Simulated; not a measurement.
# Au4Cu4, r2SCAN +U: a self-consistent calculation at fixed positions

Program: an electronic-structure code (development build), plane waves with its own PAW datasets. The cell is strained, with displaced atoms. It was generated, and needn't be a real material.

## Input

Lengths are in Å, energies in eV and positions fractional. Keys for the starting density, mixing and convergence are left out.

```yaml
crystal:
  lattice:
    - [2.945782, 2.920774, -3.580904]
    - [-2.841195, 2.870676, 3.622476]
    - [2.776076, 0.079538, 3.512111]
  atoms:
    - { symbol: Au, position: [0.999194, 0.985776, 0.012051] }
    - { symbol: Au, position: [0.493322, 0.501433, 0.978703] }
    - { symbol: Au, position: [0.746621, 0.226795, 0.517392] }
    - { symbol: Au, position: [0.261202, 0.788483, 0.472651] }
    - { symbol: Cu, position: [0.266341, 0.267509, 0.507962] }
    - { symbol: Cu, position: [0.731947, 0.768886, 0.476371] }
    - { symbol: Cu, position: [0.511447, 0.992888, 0.995414] }
    - { symbol: Cu, position: [0.007972, 0.500341, 0.97716] }
kpoints:
  mp_grid: { grid: [4, 4, 4], shift: [0.0, 0.5, 0.0] }
magnetization:
  spin_polarized: false
scf:
  occupations: { method: fermi_dirac }
  lower_state_search: "off"
hamiltonian:
  pseudopotentials: { kind: paw }
  xc: r2scan
  hubbard:
    projectors: all-electron-ortho-atomic
    sites: [{ species: Cu, l: d, u_eff: 3.14 }]
basis:
  ecutwfc: 500
```

## Result

- Free energy: -79177.9375 eV per cell, -9897.2422 eV per atom (its zero depends on the PAW datasets)
- Energy extrapolated to zero smearing: -79177.9014 eV per cell
- Valence electrons: 152
- k-points at the start of the run: 32
- Spin: not polarised

Electrons near each atom are the smooth valence density's integral over a sphere (radii in Å: Au 1.40, Cu 1.40). The spheres may overlap, only waves up to 11 Å⁻¹ are summed, and the values aren't ionic charges.

| Atom | Electrons |
|---|---|
| Au 1 | 18.04 |
| Au 2 | 18.00 |
| Au 3 | 18.00 |
| Au 4 | 18.07 |
| Cu 5 | 18.60 |
| Cu 6 | 18.72 |
| Cu 7 | 18.74 |
| Cu 8 | 18.52 |

Eigenvalues of the Hubbard occupation matrices (for one spin):

- Cu 5 3d: 0.98 0.98 0.99 0.99 0.99
- Cu 6 3d: 0.98 0.98 0.99 0.99 0.99
- Cu 7 3d: 0.98 0.98 0.99 0.99 0.99
- Cu 8 3d: 0.98 0.98 0.99 0.99 1.00

Long-wave Fourier components of the smooth valence density, as its integral over the cell times exp(-iG·r), in electrons:

| h k l | d, Å | Re | Im |
|---|---|---|---|
| 1 0 0 | 4.912 | -5.08 | -0.19 |
| 0 1 0 | 4.827 | 6.06 | 2.02 |
| 1 -1 0 | 4.503 | -0.05 | 5.52 |
| 0 0 1 | 4.362 | 0.16 | 1.17 |
| 1 -1 -1 | 3.555 | -8.65 | 1.62 |
| 0 1 1 | 3.512 | 1.76 | -2.69 |
| 1 0 -1 | 3.417 | 4.89 | 0.55 |
| 1 0 1 | 3.125 | 3.93 | -0.64 |
| 0 1 -1 | 3.017 | -10.6 | 7.11 |
| 1 1 0 | 2.894 | -12.5 | 4.12 |
| 1 -1 1 | 2.832 | -12.6 | -3.36 |
| 2 -1 0 | 2.686 | -8.34 | -3.82 |
| 1 -2 0 | 2.644 | -3.79 | -0.58 |
| 1 -2 -1 | 2.512 | 3.40 | -0.14 |

This state isn't known to be the ground state.
